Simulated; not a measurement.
# Ga2Cs4Tl2, r2SCAN: a self-consistent calculation at fixed positions

Program: an electronic-structure code (development build), plane waves with its own PAW datasets. The cell is a known structure type with other elements put in, at an estimated volume. It was generated, and needn't be a real material.

## Input

Lengths are in Å, energies in eV and positions fractional. Keys for the starting density, mixing and convergence are left out.

```yaml
crystal:
  lattice:
    - [0.0, 0.0, 7.359846]
    - [4.518291, -4.518291, 3.679923]
    - [4.518291, 4.518291, -3.679923]
  atoms:
    - { symbol: Ga, position: [0.75, 0.5, 0.5] }
    - { symbol: Ga, position: [0.25, 0.5, 0.5] }
    - { symbol: Cs, position: [0.67, 0.5, 0.84] }
    - { symbol: Cs, position: [0.17, 0.16, 0.5] }
    - { symbol: Cs, position: [0.33, 0.5, 0.16] }
    - { symbol: Cs, position: [0.83, 0.84, 0.5] }
    - { symbol: Tl, position: [0.25, 0.0, 0.0] }
    - { symbol: Tl, position: [0.75, 0.0, 0.0] }
kpoints:
  mp_grid: { grid: [3, 3, 3], shift: [0.0, 0.0, 0.0] }
magnetization:
  spin_polarized: false
scf:
  occupations: { method: cold, width: 0.184 }
  lower_state_search: "off"
hamiltonian:
  pseudopotentials: { kind: paw }
  xc: r2scan
basis:
  ecutwfc: 500
```

## Result

- Free energy: -53233.9913 eV per cell, -6654.2489 eV per atom (its zero depends on the PAW datasets)
- Energy extrapolated to zero smearing: -53233.9804 eV per cell
- Valence electrons: 88
- k-points at the start of the run: 6
- Spin: not polarised

Electrons near each atom are the smooth valence density's integral over a sphere (radii in Å: Ga 1.40, Cs 1.40, Tl 1.40). The spheres may overlap, only waves up to 11 Å⁻¹ are summed, and the values aren't ionic charges.

| Atom | Electrons |
|---|---|
| Ga 1 | 11.98 |
| Ga 2 | 11.98 |
| Cs 3 | 6.74 |
| Cs 4 | 6.74 |
| Cs 5 | 6.74 |
| Cs 6 | 6.74 |
| Tl 7 | 11.22 |
| Tl 8 | 11.22 |

Long-wave Fourier components of the smooth valence density, as its integral over the cell times exp(-iG·r), in electrons:

| h k l | d, Å | Re | Im |
|---|---|---|---|
| 0 0 1 | 6.390 | -7.82 | 0.00 |
| 0 1 0 | 6.390 | -7.82 | 0.00 |
| 0 1 1 | 4.518 | 29.6 | 0.00 |
| 0 1 -1 | 4.518 | 29.6 | 0.00 |
| 2 1 -1 | 3.680 | -20.0 | 0.00 |
| 1 0 1 | 3.542 | -11.6 | 0.00 |
| 1 -1 0 | 3.542 | 11.6 | 0.00 |
| 1 0 -2 | 3.542 | 11.6 | 0.00 |
| 1 1 1 | 3.542 | 11.6 | 0.00 |
| 1 2 0 | 3.542 | -11.6 | 0.00 |
| 1 -1 -1 | 3.542 | -11.6 | 0.00 |
| 1 1 -2 | 3.542 | -11.6 | 0.00 |
| 1 2 -1 | 3.542 | 11.6 | 0.00 |
| 0 0 2 | 3.195 | 37.4 | 0.00 |

This state isn't known to be the ground state.
